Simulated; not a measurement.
# TbSb2, a composed functional: a self-consistent calculation at fixed positions

Program: an electronic-structure code (development build), plane waves with its own PAW datasets. The cell is a crystal's, with a point defect. It was generated, and needn't be a real material.

## Input

Lengths are in Å, energies in eV and positions fractional. Keys for the starting density, mixing and convergence are left out.

```yaml
crystal:
  lattice:
    - [-6.031789, 3.057359, 3.120252]
    - [3.012697, 0.011992, 3.101865]
    - [3.07822, 3.235541, -0.053531]
  atoms:
    - { symbol: Tb, position: [0.988563, 0.008079, 0.033124] }
    - { symbol: Sb, position: [0.248678, 0.767033, 0.741944] }
    - { symbol: Sb, position: [0.763342, 0.261932, 0.271504] }
kpoints:
  mp_grid: { grid: [3, 5, 5], shift: [0.0, 0.0, 0.5] }
magnetization:
  spin_polarized: false
scf:
  occupations: { method: cold, width: 0.0217 }
hamiltonian:
  pseudopotentials: { kind: paw }
  xc: { exchange: r2scan, correlation: pbesol }
basis:
  ecutwfc: 500
```

## Result

- Free energy: -22979.3410 eV per cell, -7659.7803 eV per atom (its zero depends on the PAW datasets)
- Energy extrapolated to zero smearing: -22979.3410 eV per cell
- Valence electrons: 49
- k-points at the start of the run: 38
- Spin: not polarised

Electrons near each atom are the smooth valence density's integral over a sphere (radii in Å: Tb 1.40, Sb 1.40). The spheres may overlap, only waves up to 11 Å⁻¹ are summed, and the values aren't ionic charges.

| Atom | Electrons |
|---|---|
| Tb 1 | 16.77 |
| Sb 2 | 12.97 |
| Sb 3 | 13.08 |

Long-wave Fourier components of the smooth valence density, as its integral over the cell times exp(-iG·r), in electrons:

| h k l | d, Å | Re | Im |
|---|---|---|---|
| 1 0 0 | 7.086 | 18.1 | 1.20 |
| 0 0 1 | 3.879 | 11.3 | -2.78 |
| 0 1 0 | 3.759 | 13.6 | -0.71 |
| 1 -1 -1 | 3.691 | 13.0 | 4.36 |
| 1 0 -1 | 3.669 | -7.77 | 3.56 |
| 0 1 1 | 3.587 | -7.43 | -0.66 |
| 1 -1 0 | 3.567 | -7.24 | 0.52 |
| 2 0 0 | 3.543 | -7.18 | 3.39 |
| 1 0 1 | 3.186 | 30.2 | -3.11 |
| 1 1 0 | 3.119 | 29.9 | -2.10 |
| 2 -1 -1 | 3.030 | 28.5 | 5.54 |
| 1 1 1 | 2.865 | 8.76 | -1.72 |
| 2 0 -1 | 2.864 | 10.3 | 3.83 |
| 2 -1 0 | 2.814 | 8.81 | 2.06 |

This state isn't known to be the ground state.
